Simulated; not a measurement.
# Hf2, r2SCAN: a self-consistent calculation at fixed positions

Program: an electronic-structure code (development build), plane waves with its own PAW datasets. The cell is strained, with displaced atoms. It was generated, and needn't be a real material.

## Input

Lengths are in Å, energies in eV and positions fractional. Keys for the starting density, mixing and convergence are left out.

```yaml
crystal:
  lattice:
    - [-2.288516, 0.017225, 2.290919]
    - [2.268877, 0.025514, 2.27128]
    - [0.008289, 4.620823, 0.04274]
  atoms:
    - { symbol: Hf, position: [0.947765, 0.077529, 0.023097] }
    - { symbol: Hf, position: [0.51299, 0.552499, 0.521141] }
kpoints:
  mp_grid: { grid: [6, 6, 4], shift: [0.5, 0.5, 0.0] }
magnetization:
  spin_polarized: false
scf:
  occupations: { method: fermi_dirac, width: 0.0583 }
  lower_state_search: "off"
hamiltonian:
  pseudopotentials: { kind: paw }
  xc: r2scan
basis:
  ecutwfc: 500
```

## Result

- Free energy: -31465.8424 eV per cell, -15732.9212 eV per atom (its zero depends on the PAW datasets)
- Energy extrapolated to zero smearing: -31465.8316 eV per cell
- Valence electrons: 52
- k-points at the start of the run: 72
- Spin: not polarised

Electrons near each atom are the smooth valence density's integral over a sphere (radii in Å: Hf 1.40). The spheres may overlap, only waves up to 11 Å⁻¹ are summed, and the values aren't ionic charges.

| Atom | Electrons |
|---|---|
| Hf 1 | 23.87 |
| Hf 2 | 23.87 |

Long-wave Fourier components of the smooth valence density, as its integral over the cell times exp(-iG·r), in electrons:

| h k l | d, Å | Re | Im |
|---|---|---|---|
| 0 0 1 | 4.620 | -0.04 | -0.26 |
| 1 0 0 | 3.238 | -0.91 | 7.36 |
| 0 1 0 | 3.210 | -1.13 | -2.61 |
| 1 0 1 | 2.665 | 31.2 | -0.49 |
| 0 1 1 | 2.656 | 27.0 | -16.5 |
| 1 0 -1 | 2.639 | 29.8 | 8.00 |
| 0 1 -1 | 2.617 | 30.1 | -8.32 |
| 0 0 2 | 2.310 | 27.1 | -7.74 |
| 1 1 0 | 2.281 | 26.5 | -7.78 |
| 1 -1 0 | 2.279 | 23.1 | 13.6 |
| 1 1 1 | 2.060 | 1.24 | 2.74 |
| 1 -1 -1 | 2.047 | -4.42 | 5.56 |
| 1 -1 1 | 2.041 | -2.60 | 6.28 |
| 1 1 -1 | 2.030 | 0.47 | 3.22 |

This state isn't known to be the ground state.
